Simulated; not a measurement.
# Br2O2Sc2, PBE: a self-consistent calculation at fixed positions

Program: an electronic-structure code (development build), plane waves with its own PAW datasets. The cell is strained, with displaced atoms. It was generated, and needn't be a real material.

## Input

Lengths are in Å, energies in eV and positions fractional. Keys for the starting density, mixing and convergence are left out.

```yaml
crystal:
  lattice:
    - [3.51012, -0.011607, -0.000235]
    - [-0.012928, 3.947032, 0.00584]
    - [-0.000576, 0.01285, 8.612164]
  atoms:
    - { symbol: Br, position: [0.242777, 0.219949, 0.181908] }
    - { symbol: Br, position: [0.76918, 0.786984, 0.855851] }
    - { symbol: O, position: [0.793784, 0.794267, 0.465402] }
    - { symbol: O, position: [0.259542, 0.28855, 0.535958] }
    - { symbol: Sc, position: [0.787967, 0.291191, 0.375837] }
    - { symbol: Sc, position: [0.270718, 0.800248, 0.602904] }
kpoints:
  mp_grid: { grid: [5, 5, 2], shift: [0.0, 0.0, 0.0] }
magnetization:
  spin_polarized: false
scf:
  occupations: { method: fermi_dirac, width: 0.0448 }
  lower_state_search: "off"
hamiltonian:
  pseudopotentials: { kind: paw }
  xc: pbe
basis:
  ecutwfc: 420
```

## Result

- Free energy: -10983.8021 eV per cell, -1830.6337 eV per atom (its zero depends on the PAW datasets)
- Energy extrapolated to zero smearing: -10983.8021 eV per cell
- Valence electrons: 48
- k-points at the start of the run: 26
- Spin: not polarised

Electrons near each atom are the smooth valence density's integral over a sphere (radii in Å: Br 1.40, O 0.95, Sc 1.40). The spheres may overlap, only waves up to 11 Å⁻¹ are summed, and the values aren't ionic charges.

| Atom | Electrons |
|---|---|
| Br 1 | 6.26 |
| Br 2 | 6.09 |
| O 3 | 5.75 |
| O 4 | 5.74 |
| Sc 5 | 9.97 |
| Sc 6 | 9.90 |

Long-wave Fourier components of the smooth valence density, as the integral over the cell of the density times exp(-iG·r), in electrons:

| h k l | d, Å | Re | Im |
|---|---|---|---|
| 0 0 1 | 8.612 | -19.9 | -1.64 |
| 0 0 2 | 4.306 | 7.76 | 1.38 |
| 0 1 0 | 3.947 | 2.36 | -0.27 |
| 0 1 1 | 3.592 | -13.0 | 2.39 |
| 0 1 -1 | 3.584 | 13.3 | -1.79 |
| 1 0 0 | 3.510 | 2.45 | -0.33 |
| 1 0 -1 | 3.251 | -6.06 | 3.33 |
| 1 0 1 | 3.250 | 3.80 | -0.32 |
| 0 1 2 | 2.914 | 3.52 | 0.52 |
| 0 1 -2 | 2.905 | -3.25 | 4.86 |
| 0 0 3 | 2.871 | -5.55 | 3.26 |
| 1 0 -2 | 2.721 | 19.1 | -3.51 |
| 1 0 2 | 2.720 | -18.2 | 2.26 |
| 1 -1 0 | 2.631 | 1.38 | -0.42 |

This state isn't known to be the ground state.
